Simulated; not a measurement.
# Ni2F6Cs2, r2SCAN +U: a self-consistent calculation at fixed positions

Program: an electronic-structure code (development build), plane waves with its own PAW datasets. The cell is a known structure type with other elements put in, at an estimated volume. It was generated, and needn't be a real material.

## Input

Lengths are in Å, energies in eV and positions fractional. Keys for the starting density, mixing and convergence are left out.

```yaml
crystal:
  lattice:
    - [4.02685967, 0.0, 0.0]
    - [0.0, 4.02685967, 0.0]
    - [0.0, 0.0, 8.05371933]
  atoms:
    - { symbol: Ni, position: [0.0, 0.0, 0.0], spin: 2.0 }
    - { symbol: Ni, position: [0.0, 0.0, 0.5], spin: -2.0 }
    - { symbol: F, position: [0.5, 0.0, 0.0] }
    - { symbol: F, position: [0.5, 0.0, 0.5] }
    - { symbol: F, position: [0.0, 0.5, 0.0] }
    - { symbol: F, position: [0.0, 0.5, 0.5] }
    - { symbol: F, position: [0.0, 0.0, 0.25] }
    - { symbol: F, position: [0.0, 0.0, 0.75] }
    - { symbol: Cs, position: [0.5, 0.5, 0.25] }
    - { symbol: Cs, position: [0.5, 0.5, 0.75] }
kpoints:
  mp_grid: { grid: [5, 5, 3], shift: [0.0, 0.0, 0.0] }
magnetization:
  spin_polarized: true
scf:
  occupations: { method: gaussian, width: 0.0416 }
hamiltonian:
  pseudopotentials: { kind: paw }
  xc: r2scan
  hubbard:
    projectors: all-electron-ortho-atomic
    sites: [{ species: Ni, l: d, u_eff: 6.62 }]
basis:
  ecutwfc: 500
```

## Result

- Free energy: -27927.0406 eV per cell, -2792.7041 eV per atom (its zero depends on the PAW datasets)
- Energy extrapolated to zero smearing: -27927.0406 eV per cell
- Valence electrons: 96
- k-points at the start of the run: 12
- Spin: collinear
- Total spin moment of the cell: about 0.0 μB

Electrons near each atom are the smooth valence density's integral over a sphere (radii in Å: Ni 1.38, F 0.96, Cs 1.40). The spheres may overlap, only waves up to 11 Å⁻¹ are summed, and the values aren't ionic charges. The spin moments are the program's own, from other spheres that don't overlap.

| Atom | Electrons | Spin moment, μB |
|---|---|---|
| Ni 1 | 17.47 | 1.80 |
| Ni 2 | 17.47 | -1.80 |
| F 3 | 6.80 | 0.04 |
| F 4 | 6.80 | -0.04 |
| F 5 | 6.80 | 0.04 |
| F 6 | 6.80 | -0.04 |
| F 7 | 6.80 | 0.00 |
| F 8 | 6.80 | 0.00 |
| Cs 9 | 6.75 | 0.00 |
| Cs 10 | 6.75 | 0.00 |

Long-wave Fourier components of the smooth valence density, as the integral over the cell of the density times exp(-iG·r), in electrons:

| h k l | d, Å | Re | Im |
|---|---|---|---|
| 0 1 0 | 4.027 | 32.6 | 0.00 |
| 1 0 0 | 4.027 | 32.6 | 0.00 |
| 0 0 2 | 4.027 | 32.6 | 0.00 |
| 1 1 0 | 2.847 | 20.7 | 0.00 |
| 1 -1 0 | 2.847 | 20.7 | 0.00 |
| 0 1 2 | 2.847 | 20.7 | 0.00 |
| 0 1 -2 | 2.847 | 20.7 | 0.00 |
| 1 0 2 | 2.847 | 20.7 | 0.00 |
| 1 0 -2 | 2.847 | 20.7 | 0.00 |
| 1 1 2 | 2.325 | -7.40 | 0.00 |
| 1 1 -2 | 2.325 | -7.40 | 0.00 |
| 1 -1 2 | 2.325 | -7.40 | 0.00 |
| 1 -1 -2 | 2.325 | -7.40 | 0.00 |
| 0 2 0 | 2.013 | 46.6 | 0.00 |

This state isn't known to be the ground state.
